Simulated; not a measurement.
# I7Au2Li2, PBE: a self-consistent calculation at fixed positions

Program: an electronic-structure code (development build), plane waves with its own PAW datasets. The cell is a crystal's, with a point defect. It was generated, and needn't be a real material.

## Input

Lengths are in Å, energies in eV and positions fractional. Keys for the starting density, mixing and convergence are left out.

```yaml
crystal:
  lattice:
    - [11.401781, 0.147023, 6.427863]
    - [0.00588, 4.292016, 0.094299]
    - [-3.590928, 0.126539, 6.207338]
  atoms:
    - { symbol: I, position: [0.115616, 0.05909, 0.286758] }
    - { symbol: I, position: [0.900775, 0.03488, 0.639662] }
    - { symbol: I, position: [0.622681, 0.570714, 0.807122] }
    - { symbol: Au, position: [0.008808, 0.991594, 0.024101] }
    - { symbol: Au, position: [0.479355, 0.533265, 0.466111] }
    - { symbol: I, position: [0.14055, 0.330459, 0.839168] }
    - { symbol: I, position: [0.335748, 0.757942, 0.713218] }
    - { symbol: I, position: [0.864743, 0.64357, 0.123773] }
    - { symbol: I, position: [0.656696, 0.133984, 0.347015] }
    - { symbol: Li, position: [0.018931, 0.564848, 0.509108] }
    - { symbol: Li, position: [0.514025, 0.976697, 0.017769] }
kpoints:
  mp_grid: { grid: [2, 4, 3], shift: [0.0, 0.0, 0.5] }
magnetization:
  spin_polarized: false
scf:
  occupations: { method: fermi_dirac, width: 0.135 }
  lower_state_search: "off"
hamiltonian:
  pseudopotentials: { kind: paw }
  xc: pbe
total_charge: 2
basis:
  ecutwfc: 420
```

## Result

- Free energy: -79310.3578 eV per cell, -7210.0325 eV per atom (its zero depends on the PAW datasets)
- Energy extrapolated to zero smearing: -79310.0458 eV per cell
- Valence electrons: 161
- k-points at the start of the run: 14
- Spin: not polarised

Electrons near each atom are the smooth valence density's integral over a sphere (radii in Å: I 1.40, Au 1.40, Li 1.40). The spheres may overlap, only waves up to 11 Å⁻¹ are summed, and the values aren't ionic charges.

| Atom | Electrons |
|---|---|
| I 1 | 15.14 |
| I 2 | 14.93 |
| I 3 | 14.89 |
| Au 4 | 17.98 |
| Au 5 | 17.50 |
| I 6 | 14.98 |
| I 7 | 14.90 |
| I 8 | 14.99 |
| I 9 | 14.86 |
| Li 10 | 2.51 |
| Li 11 | 2.29 |

Long-wave Fourier components of the smooth valence density, as its integral over the cell times exp(-iG·r), in electrons:

| h k l | d, Å | Re | Im |
|---|---|---|---|
| 1 0 0 | 13.085 | 17.7 | 5.91 |
| 0 0 1 | 7.167 | -1.09 | 9.41 |
| 2 0 0 | 6.543 | 27.3 | -14.6 |
| 1 0 -1 | 6.317 | 19.0 | 9.44 |
| 1 0 1 | 6.255 | 45.7 | -9.90 |
| 2 0 -1 | 4.861 | 10.3 | -2.17 |
| 2 0 1 | 4.804 | -11.6 | -14.8 |
| 3 0 0 | 4.362 | 2.03 | 6.11 |
| 0 1 0 | 4.289 | 8.23 | 5.17 |
| 1 1 0 | 4.104 | 35.2 | -14.6 |
| 1 -1 0 | 4.048 | 38.8 | 11.0 |
| 3 0 -1 | 3.746 | 22.4 | -9.52 |
| 0 1 1 | 3.741 | -5.99 | -11.7 |
| 3 0 1 | 3.707 | -9.22 | 15.1 |

This state isn't known to be the ground state.
